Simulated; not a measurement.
# Hg2Se2ErNiSb, PBE: a self-consistent calculation at fixed positions

Program: an electronic-structure code (development build), plane waves with its own PAW datasets. The cell is a stack of two films. It was generated, and needn't be a real material.

## Input

Lengths are in Å, energies in eV and positions fractional. Keys for the starting density, mixing and convergence are left out.

```yaml
crystal:
  lattice:
    - [4.381572, -0.056255, -0.011959]
    - [2.239504, -3.778878, -0.013693]
    - [-0.031248, 0.023273, 11.609971]
  atoms:
    - { symbol: Hg, position: [0.895606, 0.696553, 0.093552] }
    - { symbol: Hg, position: [0.23123, 0.054985, 0.4005] }
    - { symbol: Se, position: [0.226528, 0.021689, 0.182693] }
    - { symbol: Se, position: [0.571819, 0.36327, 0.484876] }
    - { symbol: Er, position: [0.932743, 0.613086, 0.871071] }
    - { symbol: Ni, position: [0.589402, 0.247982, 0.782501] }
    - { symbol: Sb, position: [0.338429, 0.875042, 0.707599] }
kpoints:
  mp_grid: { grid: [5, 5, 2], shift: [0.5, 0.5, 0.0] }
magnetization:
  spin_polarized: true
scf:
  occupations: { method: fermi_dirac }
hamiltonian:
  pseudopotentials: { kind: paw }
  xc: pbe
basis:
  ecutwfc: 420
```

## Result

- Free energy: -62976.3961 eV per cell, -8996.6280 eV per atom (its zero depends on the PAW datasets)
- Energy extrapolated to zero smearing: -62976.2628 eV per cell
- Valence electrons: 127
- k-points at the start of the run: 26
- Spin: collinear
- Total spin moment of the cell: about 2.7 μB

Electrons near each atom are the smooth valence density's integral over a sphere (radii in Å: Hg 1.40, Se 1.40, Er 1.40, Ni 1.38, Sb 1.40). The spheres may overlap, only waves up to 11 Å⁻¹ are summed, and the values aren't ionic charges. The spin moments are the program's own, from other spheres that don't overlap.

| Atom | Electrons | Spin moment, μB |
|---|---|---|
| Hg 1 | 18.67 | 0.01 |
| Hg 2 | 18.62 | 0.00 |
| Se 3 | 15.00 | 0.01 |
| Se 4 | 14.90 | 0.00 |
| Er 5 | 20.10 | 2.59 |
| Ni 6 | 17.71 | 0.06 |
| Sb 7 | 13.16 | 0.01 |

Long-wave Fourier components of the smooth valence density, as its integral over the cell times exp(-iG·r), in electrons:

| h k l | d, Å | Re | Im |
|---|---|---|---|
| 0 0 1 | 11.610 | 5.70 | 8.86 |
| 0 0 2 | 5.805 | -10.4 | 11.8 |
| 0 0 3 | 3.870 | -36.0 | -37.5 |
| 1 1 0 | 3.826 | -9.72 | -6.41 |
| 0 1 0 | 3.750 | 8.14 | 0.95 |
| 1 0 0 | 3.741 | 0.73 | -6.47 |
| 1 1 -1 | 3.641 | -7.60 | 10.5 |
| 1 1 1 | 3.626 | -48.6 | 22.2 |
| 0 1 -1 | 3.572 | -14.3 | 42.8 |
| 0 1 1 | 3.564 | -10.0 | 8.74 |
| 1 0 -1 | 3.563 | 46.2 | 31.3 |
| 1 0 1 | 3.558 | 10.4 | 2.34 |
| 1 1 -2 | 3.204 | 1.26 | 10.8 |
| 1 1 2 | 3.185 | -7.13 | 3.90 |

This state isn't known to be the ground state. An open f shell has many self-consistent states, and a run often ends in a higher one.
